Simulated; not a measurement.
# Rh3In3Gd3, PBE: a self-consistent calculation at fixed positions

Program: an electronic-structure code (development build), plane waves with its own PAW datasets. The cell is strained, with displaced atoms. It was generated, and needn't be a real material.

## Input

Lengths are in Å, energies in eV and positions fractional. Keys for the starting density, mixing and convergence are left out.

```yaml
crystal:
  lattice:
    - [7.452135, 0.016505, -0.00837]
    - [-3.711774, 6.560757, 0.048849]
    - [-0.004394, 0.027073, 3.925434]
  atoms:
    - { symbol: Rh, position: [0.33285, 0.675797, 0.993214] }
    - { symbol: Rh, position: [0.660447, 0.329866, 0.990928] }
    - { symbol: Rh, position: [0.00976, 0.001609, 0.4957] }
    - { symbol: In, position: [0.254442, 0.998433, 0.005283] }
    - { symbol: In, position: [0.756697, 0.74719, 0.979274] }
    - { symbol: In, position: [0.00681, 0.259695, 0.012468] }
    - { symbol: Gd, position: [0.574975, 0.000781, 0.498556] }
    - { symbol: Gd, position: [0.416928, 0.414443, 0.506504] }
    - { symbol: Gd, position: [0.00061, 0.587113, 0.493168] }
kpoints:
  mp_grid: { grid: [3, 3, 5], shift: [0.5, 0.0, 0.0] }
magnetization:
  spin_polarized: false
scf:
  occupations: { method: fermi_dirac }
  lower_state_search: "off"
hamiltonian:
  pseudopotentials: { kind: paw }
  xc: pbe
basis:
  ecutwfc: 420
```

## Result

- Free energy: -63984.0133 eV per cell, -7109.3348 eV per atom (its zero depends on the PAW datasets)
- Energy extrapolated to zero smearing: -63982.7551 eV per cell
- Valence electrons: 144
- k-points at the start of the run: 23
- Spin: not polarised

Electrons near each atom are the smooth valence density's integral over a sphere (radii in Å: Rh 1.40, In 1.40, Gd 1.40). The spheres may overlap, only waves up to 11 Å⁻¹ are summed, and the values aren't ionic charges.

| Atom | Electrons |
|---|---|
| Rh 1 | 16.27 |
| Rh 2 | 16.27 |
| Rh 3 | 16.34 |
| In 4 | 11.69 |
| In 5 | 11.60 |
| In 6 | 11.59 |
| Gd 7 | 15.91 |
| Gd 8 | 15.90 |
| Gd 9 | 15.91 |

Long-wave Fourier components of the smooth valence density, as its integral over the cell times exp(-iG·r), in electrons:

| h k l | d, Å | Re | Im |
|---|---|---|---|
| 0 1 0 | 6.569 | 0.35 | 0.29 |
| 1 0 0 | 6.494 | -0.89 | -2.54 |
| 1 -1 0 | 6.470 | -1.64 | -3.39 |
| 0 0 1 | 3.925 | 2.21 | 0.97 |
| 1 1 0 | 3.783 | 12.1 | 4.53 |
| 1 -2 0 | 3.768 | 11.7 | 5.35 |
| 2 -1 0 | 3.726 | 15.6 | -3.78 |
| 0 1 1 | 3.390 | -8.00 | -0.89 |
| 1 -1 -1 | 3.369 | -7.96 | -0.58 |
| 1 0 1 | 3.366 | -8.02 | -1.74 |
| 1 0 -1 | 3.352 | -5.49 | 2.93 |
| 0 1 -1 | 3.349 | -5.76 | 1.54 |
| 1 -1 1 | 3.343 | -7.14 | 1.74 |
| 0 2 0 | 3.284 | 12.3 | 0.89 |

This state isn't known to be the ground state.
